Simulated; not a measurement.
# Nd2N2Si2S8, BLYP: a self-consistent calculation at fixed positions

Program: an electronic-structure code (development build), plane waves with its own PAW datasets. The cell is a known structure type with other elements put in, then strained and with its atoms displaced. It was generated, and needn't be a real material.

## Input

Lengths are in Å, energies in eV and positions fractional. Keys for the starting density, mixing and convergence are left out.

```yaml
crystal:
  lattice:
    - [-9.846517, -0.02679, 0.035136]
    - [-0.024113, -4.842152, 3.03239]
    - [0.002346, 4.825572, 3.005958]
  atoms:
    - { symbol: Nd, position: [0.004371, 0.010607, 0.020698] }
    - { symbol: Nd, position: [0.489438, 0.978387, 0.016773] }
    - { symbol: "N", position: [0.259622, 0.652728, 0.264877] }
    - { symbol: "N", position: [0.745898, 0.30578, 0.626449] }
    - { symbol: Si, position: [0.24174, 0.247861, 0.655425] }
    - { symbol: Si, position: [0.7503, 0.688401, 0.244213] }
    - { symbol: S, position: [0.569838, 0.934056, 0.466285] }
    - { symbol: S, position: [0.413111, 0.459983, 0.924111] }
    - { symbol: S, position: [0.914657, 0.914278, 0.442338] }
    - { symbol: S, position: [0.083511, 0.486237, 0.943077] }
    - { symbol: S, position: [0.250664, 0.901556, 0.699765] }
    - { symbol: S, position: [0.748717, 0.731819, 0.916947] }
    - { symbol: S, position: [0.244298, 0.235412, 0.339259] }
    - { symbol: S, position: [0.744783, 0.313966, 0.17937] }
kpoints:
  mp_grid: { grid: [2, 4, 4], shift: [0.5, 0.0, 0.0] }
magnetization:
  spin_polarized: false
scf:
  occupations: { method: fermi_dirac }
  lower_state_search: "off"
hamiltonian:
  pseudopotentials: { kind: paw }
  xc: blyp
basis:
  ecutwfc: 420
```

## Result

- Free energy: -24002.6600 eV per cell, -1714.4757 eV per atom (its zero depends on the PAW datasets)
- Energy extrapolated to zero smearing: -24002.0117 eV per cell
- Valence electrons: 94
- k-points at the start of the run: 16
- Spin: not polarised

Electrons near each atom are the smooth valence density's integral over a sphere (radii in Å: Nd 1.40, N 1.02, Si 1.40, S 1.32). The spheres may overlap, only waves up to 11 Å⁻¹ are summed, and the values aren't ionic charges.

| Atom | Electrons |
|---|---|
| Nd 1 | 11.46 |
| Nd 2 | 11.46 |
| N 3 | 4.28 |
| N 4 | 4.22 |
| Si 5 | 4.62 |
| Si 6 | 4.46 |
| S 7 | 5.32 |
| S 8 | 5.31 |
| S 9 | 5.44 |
| S 10 | 5.31 |
| S 11 | 5.47 |
| S 12 | 5.56 |
| S 13 | 5.78 |
| S 14 | 5.47 |

Long-wave Fourier components of the smooth valence density, as its integral over the cell times exp(-iG·r), in electrons:

| h k l | d, Å | Re | Im |
|---|---|---|---|
| 1 0 0 | 9.846 | -0.46 | -1.65 |
| 0 1 0 | 5.134 | 16.6 | 1.06 |
| 0 0 1 | 5.109 | 17.2 | -4.35 |
| 2 0 0 | 4.923 | -1.90 | 0.77 |
| 0 1 -1 | 4.834 | 2.52 | 4.37 |
| 1 1 0 | 4.569 | -1.61 | -0.36 |
| 1 0 1 | 4.541 | 2.16 | -1.64 |
| 1 -1 0 | 4.536 | 1.13 | 2.25 |
| 1 0 -1 | 4.529 | -1.29 | 0.11 |
| 1 1 -1 | 4.348 | -4.06 | -0.69 |
| 1 -1 1 | 4.330 | 5.21 | 1.38 |
| 2 1 0 | 3.569 | 17.1 | 4.34 |
| 2 0 1 | 3.551 | 17.7 | 1.22 |
| 2 0 -1 | 3.539 | 16.5 | -0.31 |

This state isn't known to be the ground state.
